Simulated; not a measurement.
# LuI2O2, r2SCAN: a self-consistent calculation at fixed positions

Program: an electronic-structure code (development build), plane waves with its own PAW datasets. The cell is a crystal's, with a point defect. It was generated, and needn't be a real material.

## Input

Lengths are in Å, energies in eV and positions fractional. Keys for the starting density, mixing and convergence are left out.

```yaml
crystal:
  lattice:
    - [3.955718, -0.029787, -0.000214]
    - [-0.029787, 3.92811, 0.039006]
    - [-0.00051, 0.092892, 9.347935]
  atoms:
    - { symbol: Lu, position: [0.245054, 0.247643, 0.625107] }
    - { symbol: I, position: [0.289715, 0.270139, 0.177148] }
    - { symbol: I, position: [0.643864, 0.720868, 0.794351] }
    - { symbol: O, position: [0.732928, 0.370647, 0.518133] }
    - { symbol: O, position: [0.225153, 0.732643, 0.511577] }
kpoints:
  mp_grid: { grid: [5, 5, 2], shift: [0.0, 0.0, 0.0] }
magnetization:
  spin_polarized: false
scf:
  occupations: { method: fermi_dirac }
  lower_state_search: "off"
hamiltonian:
  pseudopotentials: { kind: paw }
  xc: r2scan
basis:
  ecutwfc: 500
```

## Result

- Free energy: -30935.6425 eV per cell, -6187.1285 eV per atom (its zero depends on the PAW datasets)
- Energy extrapolated to zero smearing: -30935.5281 eV per cell
- Valence electrons: 71
- k-points at the start of the run: 26
- Spin: not polarised

Electrons near each atom are the smooth valence density's integral over a sphere (radii in Å: Lu 1.40, I 1.40, O 0.95). The spheres may overlap, only waves up to 11 Å⁻¹ are summed, and the values aren't ionic charges.

| Atom | Electrons |
|---|---|
| Lu 1 | 22.95 |
| I 2 | 14.82 |
| I 3 | 15.14 |
| O 4 | 5.44 |
| O 5 | 5.44 |

Long-wave Fourier components of the smooth valence density, as its integral over the cell times exp(-iG·r), in electrons:

| h k l | d, Å | Re | Im |
|---|---|---|---|
| 0 0 1 | 9.347 | -17.0 | 18.8 |
| 0 0 2 | 4.673 | -8.87 | -26.2 |
| 1 0 0 | 3.955 | -9.85 | -21.7 |
| 0 1 0 | 3.927 | -7.56 | -18.1 |
| 0 1 1 | 3.647 | -5.51 | 9.10 |
| 1 0 1 | 3.643 | -9.66 | 6.82 |
| 1 0 -1 | 3.643 | 1.83 | 14.9 |
| 0 1 -1 | 3.595 | 10.3 | 11.0 |
| 0 0 3 | 3.115 | -13.9 | 9.84 |
| 0 1 2 | 3.036 | -31.8 | -0.68 |
| 1 0 2 | 3.019 | -21.8 | -2.75 |
| 1 0 -2 | 3.019 | 36.1 | 1.00 |
| 0 1 -2 | 2.978 | 29.2 | -1.72 |
| 1 -1 0 | 2.808 | 27.3 | 0.09 |

This state isn't known to be the ground state.
